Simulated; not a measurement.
# AgBiSe2, BLYP: a self-consistent calculation at fixed positions

Program: an electronic-structure code (development build), plane waves with its own PAW datasets. The cell is strained, with displaced atoms. It was generated, and needn't be a real material.

## Input

Lengths are in Å, energies in eV and positions fractional. Keys for the starting density, mixing and convergence are left out.

```yaml
crystal:
  lattice:
    - [1.240798, -3.996169, 5.7e-05]
    - [6.4e-05, 2.190795, -3.565041]
    - [5.814255, 3.996178, -0.000179]
  atoms:
    - { symbol: Ag, position: [0.986972, 0.984472, 0.980348] }
    - { symbol: Bi, position: [0.522927, 0.465241, 0.485342] }
    - { symbol: Se, position: [0.186208, 0.678209, 0.781362] }
    - { symbol: Se, position: [0.737366, 0.190297, 0.231692] }
kpoints:
  mp_grid: { grid: [5, 5, 3], shift: [0.0, 0.0, 0.0] }
magnetization:
  spin_polarized: false
scf:
  occupations: { method: fermi_dirac }
  lower_state_search: "off"
hamiltonian:
  pseudopotentials: { kind: paw }
  xc: blyp
basis:
  ecutwfc: 420
```

## Result

- Free energy: -30992.0952 eV per cell, -7748.0238 eV per atom (its zero depends on the PAW datasets)
- Energy extrapolated to zero smearing: -30992.0902 eV per cell
- Valence electrons: 66
- k-points at the start of the run: 38
- Spin: not polarised

Electrons near each atom are the smooth valence density's integral over a sphere (radii in Å: Ag 1.40, Bi 1.40, Se 1.40). The spheres may overlap, only waves up to 11 Å⁻¹ are summed, and the values aren't ionic charges.

| Atom | Electrons |
|---|---|
| Ag 1 | 17.99 |
| Bi 2 | 12.67 |
| Se 3 | 15.03 |
| Se 4 | 14.99 |

Long-wave Fourier components of the smooth valence density, as the integral over the cell of the density times exp(-iG·r), in electrons:

| h k l | d, Å | Re | Im |
|---|---|---|---|
| 0 0 1 | 6.628 | 9.02 | 0.81 |
| 1 -1 -1 | 3.565 | -0.90 | 2.93 |
| 1 0 0 | 3.565 | 8.68 | 3.34 |
| 0 1 0 | 3.565 | 4.20 | -1.01 |
| 0 1 1 | 3.405 | 0.05 | -2.78 |
| 1 -1 0 | 3.405 | -0.99 | 0.66 |
| 1 0 -1 | 3.405 | 0.85 | -8.86 |
| 0 0 2 | 3.314 | -0.43 | 6.72 |
| 1 -1 -2 | 2.928 | 38.0 | -8.99 |
| 1 0 1 | 2.928 | 40.8 | 6.40 |
| 0 1 -1 | 2.928 | 38.9 | 9.89 |
| 0 1 2 | 2.679 | -0.56 | -0.58 |
| 1 0 -2 | 2.679 | -3.77 | -2.60 |
| 1 -1 1 | 2.679 | 4.25 | 3.22 |

This state isn't known to be the ground state.
